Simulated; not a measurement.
# O4K2F2S2, PBE: a self-consistent calculation at fixed positions

Program: an electronic-structure code (development build), plane waves with its own PAW datasets. The cell is strained, with displaced atoms. It was generated, and needn't be a real material.

## Input

Lengths are in Å, energies in eV and positions fractional. Keys for the starting density, mixing and convergence are left out.

```yaml
crystal:
  lattice:
    - [7.287394, 0.033047, -0.018104]
    - [0.026881, 5.705567, -0.017293]
    - [-1.496347, -0.020282, 4.528287]
  atoms:
    - { symbol: O, position: [0.691552, 0.027986, 0.346281] }
    - { symbol: O, position: [0.294809, 0.565363, 0.649999] }
    - { symbol: O, position: [0.316613, 0.941308, 0.628463] }
    - { symbol: O, position: [0.677214, 0.449253, 0.341067] }
    - { symbol: K, position: [0.31788, 0.236103, 0.142234] }
    - { symbol: K, position: [0.710456, 0.729037, 0.857807] }
    - { symbol: F, position: [0.908998, 0.248821, 0.843562] }
    - { symbol: F, position: [0.123154, 0.723157, 0.227397] }
    - { symbol: S, position: [0.844961, 0.237381, 0.43554] }
    - { symbol: S, position: [0.175461, 0.785035, 0.551333] }
kpoints:
  mp_grid: { grid: [3, 3, 4], shift: [0.0, 0.0, 0.0] }
magnetization:
  spin_polarized: false
scf:
  occupations: { method: cold, width: 0.0179 }
  lower_state_search: "off"
hamiltonian:
  pseudopotentials: { kind: paw }
  xc: pbe
basis:
  ecutwfc: 420
```

## Result

- Free energy: -8765.4113 eV per cell, -876.5411 eV per atom (its zero depends on the PAW datasets)
- Energy extrapolated to zero smearing: -8765.4113 eV per cell
- Valence electrons: 68
- k-points at the start of the run: 19
- Spin: not polarised

Electrons near each atom are the smooth valence density's integral over a sphere (radii in Å: O 0.95, K 1.40, F 0.96, S 1.32). The spheres may overlap, only waves up to 11 Å⁻¹ are summed, and the values aren't ionic charges.

| Atom | Electrons |
|---|---|
| O 1 | 5.70 |
| O 2 | 5.89 |
| O 3 | 6.17 |
| O 4 | 5.63 |
| K 5 | 7.81 |
| K 6 | 7.81 |
| F 7 | 6.66 |
| F 8 | 6.90 |
| S 9 | 6.34 |
| S 10 | 9.59 |

Long-wave Fourier components of the smooth valence density, as its integral over the cell times exp(-iG·r), in electrons:

| h k l | d, Å | Re | Im |
|---|---|---|---|
| 1 0 0 | 6.914 | 1.68 | -1.19 |
| 0 1 0 | 5.705 | 0.14 | 1.32 |
| 0 0 1 | 4.524 | -7.37 | -1.78 |
| 1 0 -1 | 4.492 | 0.48 | 1.49 |
| 1 1 0 | 4.415 | 7.34 | -0.96 |
| 1 -1 0 | 4.386 | -8.20 | -0.06 |
| 0 1 -1 | 3.555 | 3.57 | -3.39 |
| 1 1 -1 | 3.547 | -25.2 | -0.95 |
| 0 1 1 | 3.535 | -7.33 | -3.90 |
| 1 -1 -1 | 3.511 | 23.2 | -0.37 |
| 2 0 0 | 3.457 | -22.7 | 0.53 |
| 1 0 1 | 3.334 | 3.87 | 3.78 |
| 2 0 -1 | 3.295 | 19.6 | 2.20 |
| 2 1 0 | 2.966 | 16.5 | -2.19 |

This state isn't known to be the ground state.
